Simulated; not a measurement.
# PdPbTm, PBE +U with spin-orbit coupling: a self-consistent calculation at fixed positions

Program: an electronic-structure code (development build), plane waves with its own PAW datasets. The cell is a known structure type with other elements put in, at an estimated volume. It was generated, and needn't be a real material.

## Input

Lengths are in Å, energies in eV and positions fractional. Keys for the starting density, mixing and convergence are left out.

```yaml
crystal:
  lattice:
    - [0.0, 3.271053, 3.271053]
    - [3.271053, 0.0, 3.271053]
    - [3.271053, 3.271053, 0.0]
  atoms:
    - { symbol: Pd, position: [0.25, 0.25, 0.25] }
    - { symbol: Pb, position: [0.0, 0.0, 0.0] }
    - { symbol: Tm, position: [0.5, 0.5, 0.5] }
kpoints:
  mp_grid: { grid: [5, 5, 5], shift: [0.0, 0.0, 0.0] }
magnetization:
  noncollinear: true
  spin_orbit: true
scf:
  occupations: { method: fermi_dirac }
hamiltonian:
  pseudopotentials: { kind: paw_fr }
  xc: pbe
  hubbard:
    projectors: all-electron-ortho-atomic
    sites: [{ species: Tm, l: f, u: 7.43, j: 0.51 }]
basis:
  ecutwfc: 420
```

## Result

- Free energy: -31846.7467 eV per cell, -10615.5822 eV per atom (its zero depends on the PAW datasets)
- Energy extrapolated to zero smearing: -31846.6751 eV per cell
- Valence electrons: 55
- k-points at the start of the run: 63 (the crystal's symmetry wasn't imposed)
- Spin: spinor wavefunctions, with every site's spin moment under 0.01 μB

Electrons near each atom are the smooth valence density's integral over a sphere (radii in Å: Pd 1.40, Pb 1.40, Tm 1.40). The spheres may overlap, only waves up to 11 Å⁻¹ are summed, and the values aren't ionic charges.

| Atom | Electrons |
|---|---|
| Pd 1 | 17.49 |
| Pb 2 | 12.16 |
| Tm 3 | 20.81 |

Eigenvalues of the Hubbard occupation matrices (spin and orbital together):

- Tm 3 4f: 0.12 0.12 1.00 1.00 1.00 1.00 1.00 1.00 1.00 1.00 1.00 1.00 1.00 1.00

Long-wave Fourier components of the smooth valence density, as the integral over the cell of the density times exp(-iG·r), in electrons:

| h k l | d, Å | Re | Im |
|---|---|---|---|
| 0 0 1 | 3.777 | -8.31 | -13.6 |
| 0 1 0 | 3.777 | -8.31 | -13.6 |
| 1 0 0 | 3.777 | -8.31 | -13.6 |
| 1 1 1 | 3.777 | -8.31 | 13.6 |
| 0 1 1 | 3.271 | 12.1 | 0.00 |
| 1 0 1 | 3.271 | 12.1 | 0.00 |
| 1 1 0 | 3.271 | 12.1 | 0.00 |
| 0 1 -1 | 2.313 | 27.4 | 0.00 |
| 1 0 -1 | 2.313 | 27.4 | 0.00 |
| 1 1 2 | 2.313 | 27.4 | 0.00 |
| 1 2 1 | 2.313 | 27.4 | 0.00 |
| 1 -1 0 | 2.313 | 27.4 | 0.00 |
| 2 1 1 | 2.313 | 27.4 | 0.00 |
| 0 1 2 | 1.972 | -7.25 | 7.16 |

A later search on this cell and these settings reached a state 463 meV per atom lower, so the state above isn't the ground state. An open f shell has many self-consistent states, and a run often ends in a higher one.
